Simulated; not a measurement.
# O2Li, PBE: a self-consistent calculation at fixed positions

Program: an electronic-structure code (development build), plane waves with its own PAW datasets. The cell is a crystal's, with a point defect. It was generated, and needn't be a real material.

## Input

Lengths are in Å, energies in eV and positions fractional. Keys for the starting density, mixing and convergence are left out.

```yaml
crystal:
  lattice:
    - [2.867047, 0.043336, 0.033636]
    - [-1.395994, 2.462434, 0.061877]
    - [0.030755, -1.505389, 4.549355]
  atoms:
    - { symbol: O, position: [0.248304, 0.551826, 0.706276] }
    - { symbol: O, position: [0.739086, 0.518448, 0.238868] }
    - { symbol: Li, position: [0.924847, 0.997793, 0.990845] }
kpoints:
  mp_grid: { grid: [7, 7, 4], shift: [0.5, 0.0, 0.5] }
magnetization:
  spin_polarized: false
scf:
  occupations: { method: fermi_dirac }
  lower_state_search: "off"
hamiltonian:
  pseudopotentials: { kind: paw }
  xc: pbe
basis:
  ecutwfc: 420
```

## Result

- Free energy: -1332.8648 eV per cell, -444.2883 eV per atom (its zero depends on the PAW datasets)
- Energy extrapolated to zero smearing: -1332.7671 eV per cell
- Valence electrons: 15
- k-points at the start of the run: 98
- Spin: not polarised

Electrons near each atom are the smooth valence density's integral over a sphere (radii in Å: O 0.95, Li 1.40). The spheres may overlap, only waves up to 11 Å⁻¹ are summed, and the values aren't ionic charges.

| Atom | Electrons |
|---|---|
| O 1 | 5.18 |
| O 2 | 5.22 |
| Li 3 | 3.65 |

Long-wave Fourier components of the smooth valence density, as its integral over the cell times exp(-iG·r), in electrons:

| h k l | d, Å | Re | Im |
|---|---|---|---|
| 0 0 1 | 4.594 | 1.19 | -0.08 |
| 1 0 0 | 2.495 | 1.28 | 0.82 |
| 1 -1 0 | 2.418 | 0.95 | 0.59 |
| 0 1 -1 | 2.413 | 3.00 | -0.62 |
| 0 1 0 | 2.382 | -5.16 | 1.56 |
| 1 0 -1 | 2.322 | -5.27 | 1.58 |
| 1 -1 1 | 2.300 | -4.67 | -2.00 |
| 0 0 2 | 2.297 | -4.67 | -2.07 |
| 1 0 1 | 2.083 | 7.23 | 2.05 |
| 1 -1 -1 | 2.009 | 7.12 | 1.09 |
| 0 1 -2 | 1.954 | 5.95 | -3.00 |
| 0 1 1 | 1.905 | 1.39 | 0.13 |
| 1 -1 2 | 1.820 | 2.27 | 1.54 |
| 1 0 -2 | 1.811 | 2.35 | 0.17 |

This state isn't known to be the ground state.
